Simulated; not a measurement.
# Ru2ZnTe4, a composed functional: a self-consistent calculation at fixed positions

Program: an electronic-structure code (development build), plane waves with its own PAW datasets. The cell is a known structure type with other elements put in, at an estimated volume. It was generated, and needn't be a real material.

## Input

Lengths are in Å, energies in eV and positions fractional. Keys for the starting density, mixing and convergence are left out.

```yaml
crystal:
  lattice:
    - [0.0, 5.960818, 0.0]
    - [5.960818, 0.0, 0.0]
    - [2.980409, 2.980409, -5.95887]
  atoms:
    - { symbol: Ru, position: [0.5, 0.5, 0.0] }
    - { symbol: Ru, position: [0.75, 0.25, 0.5] }
    - { symbol: Zn, position: [0.0, 0.0, 0.0] }
    - { symbol: Te, position: [0.375, 0.375, 0.75] }
    - { symbol: Te, position: [0.625, 0.125, 0.25] }
    - { symbol: Te, position: [0.875, 0.875, 0.75] }
    - { symbol: Te, position: [0.125, 0.625, 0.25] }
kpoints:
  mp_grid: { grid: [2, 2, 2], shift: [0, 0, 0] }
magnetization:
  spin_polarized: false
scf:
  occupations: { method: gaussian, width: 0.1329 }
hamiltonian:
  pseudopotentials: { kind: paw }
  xc:
    exchange: pbe
    correlation: pbe
    exx: { coeff: 0.171, omega: 0.223 }
basis:
  ecutwfc: 420
```

## Result

The hybrid ran on the mesh above. Its free energy and density were then corrected to a 4×4×3 mesh, by adding the change that a PBE run showed between the two meshes.

- Free energy: -43009.4293 eV per cell, -6144.2042 eV per atom (its zero depends on the PAW datasets)
- Valence electrons: 108
- k-points at the start of the run: 4
- Spin: not polarised

Electrons near each atom are the smooth valence density's integral over a sphere (radii in Å: Ru 1.40, Zn 1.40, Te 1.40). The spheres may overlap, only waves up to 11 Å⁻¹ are summed, and the values aren't ionic charges.

| Atom | Electrons |
|---|---|
| Ru 1 | 15.13 |
| Ru 2 | 15.15 |
| Zn 3 | 11.39 |
| Te 4 | 14.17 |
| Te 5 | 14.17 |
| Te 6 | 14.17 |
| Te 7 | 14.17 |

Long-wave Fourier components of the smooth valence density, as its integral over the cell times exp(-iG·r), in electrons:

| h k l | d, Å | Re | Im |
|---|---|---|---|
| 0 0 1 | 5.959 | 10.7 | 0.00 |
| 0 1 0 | 5.331 | -3.00 | -13.4 |
| 0 1 1 | 5.331 | -3.00 | 13.4 |
| 1 0 0 | 5.331 | -3.00 | 13.4 |
| 1 0 1 | 5.331 | -3.00 | -13.4 |
| 1 1 1 | 4.215 | 9.72 | 0.00 |
| 1 -1 0 | 4.215 | 9.72 | 0.00 |
| 1 1 0 | 3.441 | 30.6 | 41.7 |
| 1 1 2 | 3.441 | 30.6 | -41.7 |
| 1 -1 1 | 3.441 | 30.6 | 41.7 |
| 1 -1 -1 | 3.441 | 30.6 | -41.7 |
| 0 1 2 | 3.306 | -1.57 | -10.4 |
| 0 1 -1 | 3.306 | -1.57 | 10.4 |
| 1 0 2 | 3.306 | -1.57 | 10.4 |

This state isn't known to be the ground state.
